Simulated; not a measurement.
# Cd2In4S8, r2SCAN: a self-consistent calculation at fixed positions

Program: an electronic-structure code (development build), plane waves with its own PAW datasets. The cell is strained, with displaced atoms. It was generated, and needn't be a real material.

## Input

Lengths are in Å, energies in eV and positions fractional. Keys for the starting density, mixing and convergence are left out.

```yaml
crystal:
  lattice:
    - [0.244835, 5.517525, 5.365891]
    - [5.263685, 0.018269, 5.592457]
    - [5.169327, 5.649732, 0.112627]
  atoms:
    - { symbol: Cd, position: [0.005283, 0.009643, 0.998359] }
    - { symbol: Cd, position: [0.234915, 0.242884, 0.275714] }
    - { symbol: In, position: [0.641822, 0.620609, 0.635696] }
    - { symbol: In, position: [0.127766, 0.633655, 0.614042] }
    - { symbol: In, position: [0.649214, 0.622338, 0.141844] }
    - { symbol: In, position: [0.618933, 0.109946, 0.648392] }
    - { symbol: S, position: [0.378498, 0.393204, 0.387344] }
    - { symbol: S, position: [0.4121, 0.865084, 0.858926] }
    - { symbol: S, position: [0.404514, 0.371413, 0.826802] }
    - { symbol: S, position: [0.858475, 0.428284, 0.863374] }
    - { symbol: S, position: [0.838193, 0.390982, 0.390379] }
    - { symbol: S, position: [0.899699, 0.843762, 0.844395] }
    - { symbol: S, position: [0.416044, 0.835827, 0.35677] }
    - { symbol: S, position: [0.864752, 0.867517, 0.416887] }
kpoints:
  mp_grid: { grid: [3, 3, 3], shift: [0.0, 0.0, 0.0] }
magnetization:
  spin_polarized: false
scf:
  occupations: { method: fermi_dirac }
  lower_state_search: "off"
hamiltonian:
  pseudopotentials: { kind: paw }
  xc: r2scan
basis:
  ecutwfc: 500
```

## Result

- Free energy: -46238.4200 eV per cell, -3302.7443 eV per atom (its zero depends on the PAW datasets)
- Energy extrapolated to zero smearing: -46238.4199 eV per cell
- Valence electrons: 140
- k-points at the start of the run: 14
- Spin: not polarised

Electrons near each atom are the smooth valence density's integral over a sphere (radii in Å: Cd 1.40, In 1.40, S 1.32). The spheres may overlap, only waves up to 11 Å⁻¹ are summed, and the values aren't ionic charges.

| Atom | Electrons |
|---|---|
| Cd 1 | 18.67 |
| Cd 2 | 18.72 |
| In 3 | 11.54 |
| In 4 | 11.71 |
| In 5 | 11.73 |
| In 6 | 11.63 |
| S 7 | 5.44 |
| S 8 | 5.53 |
| S 9 | 5.48 |
| S 10 | 5.49 |
| S 11 | 5.54 |
| S 12 | 5.55 |
| S 13 | 5.58 |
| S 14 | 5.49 |

Long-wave Fourier components of the smooth valence density, as the integral over the cell of the density times exp(-iG·r), in electrons:

| h k l | d, Å | Re | Im |
|---|---|---|---|
| 1 1 1 | 6.334 | -2.14 | -2.20 |
| 0 1 0 | 6.296 | 0.00 | 1.41 |
| 0 0 1 | 6.137 | -3.80 | 1.78 |
| 1 0 0 | 5.943 | 2.40 | 1.91 |
| 1 0 1 | 5.572 | -1.03 | 0.68 |
| 1 1 0 | 5.413 | -3.45 | -3.86 |
| 0 1 1 | 5.085 | 1.51 | 1.33 |
| 0 1 -1 | 3.926 | 31.4 | -0.89 |
| 2 1 1 | 3.840 | 30.4 | -2.03 |
| 1 2 1 | 3.832 | 31.5 | -3.97 |
| 1 1 2 | 3.812 | 32.0 | 0.00 |
| 1 -1 0 | 3.702 | 30.8 | -2.79 |
| 1 0 -1 | 3.592 | 29.7 | 3.91 |
| 2 1 2 | 3.351 | 19.2 | -29.0 |

This state isn't known to be the ground state.
